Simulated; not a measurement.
# Se2TlPd2, a composed functional: a self-consistent calculation at fixed positions

Program: an electronic-structure code (development build), plane waves with its own PAW datasets. The cell is a known structure type with other elements put in, then strained and with its atoms displaced. It was generated, and needn't be a real material.

## Input

Lengths are in Å, energies in eV and positions fractional. Keys for the starting density, mixing and convergence are left out.

```yaml
crystal:
  lattice:
    - [0.009118, 3.967626, 0.005748]
    - [3.96593, 0.009118, -0.004581]
    - [1.995426, 1.978456, -6.872922]
  atoms:
    - { symbol: Se, position: [0.402049, 0.350433, 0.276216] }
    - { symbol: Se, position: [0.633648, 0.670779, 0.712353] }
    - { symbol: Tl, position: [0.972381, 0.988014, 0.009096] }
    - { symbol: Pd, position: [0.716645, 0.293437, 0.496743] }
    - { symbol: Pd, position: [0.269446, 0.747555, 0.456123] }
kpoints:
  mp_grid: { grid: [3, 3, 2], shift: [0, 0, 0] }
magnetization:
  spin_polarized: false
scf:
  occupations: { method: fermi_dirac }
hamiltonian:
  pseudopotentials: { kind: paw }
  xc:
    exchange: hjs_pbesol
    correlation: pbesol
    exx: { coeff: 0.271, omega: 0.247 }
basis:
  ecutwfc: 420
```

## Result

The hybrid ran on the mesh above. Its free energy and density were then corrected to a 5×5×3 mesh, by adding the change that a PBEsol run showed between the two meshes.

- Free energy: -36077.9486 eV per cell, -7215.5897 eV per atom (its zero depends on the PAW datasets)
- Valence electrons: 81
- k-points at the start of the run: 10
- Spin: not polarised

Electrons near each atom are the smooth valence density's integral over a sphere (radii in Å: Se 1.40, Tl 1.40, Pd 1.40). The spheres may overlap, only waves up to 11 Å⁻¹ are summed, and the values aren't ionic charges.

| Atom | Electrons |
|---|---|
| Se 1 | 15.38 |
| Se 2 | 15.03 |
| Tl 3 | 11.13 |
| Pd 4 | 17.63 |
| Pd 5 | 17.61 |

Long-wave Fourier components of the smooth valence density, as its integral over the cell times exp(-iG·r), in electrons:

| h k l | d, Å | Re | Im |
|---|---|---|---|
| 0 0 1 | 6.873 | -26.9 | -5.64 |
| 1 0 0 | 3.815 | -14.4 | 3.35 |
| 0 1 1 | 3.813 | -2.00 | 0.81 |
| 1 0 1 | 3.809 | -2.88 | 2.10 |
| 0 1 0 | 3.808 | -8.60 | 2.06 |
| 0 0 2 | 3.437 | 9.95 | 4.82 |
| 1 0 -1 | 3.004 | 30.6 | -1.68 |
| 0 1 2 | 3.002 | 15.7 | -1.72 |
| 0 1 -1 | 2.995 | 27.3 | -1.26 |
| 1 0 2 | 2.995 | 29.2 | 0.30 |
| 1 1 1 | 2.811 | 4.92 | -3.14 |
| 1 -1 0 | 2.799 | 5.60 | -3.88 |
| 1 1 0 | 2.603 | 23.0 | 0.27 |
| 1 1 2 | 2.602 | 20.8 | 5.50 |

This state isn't known to be the ground state.
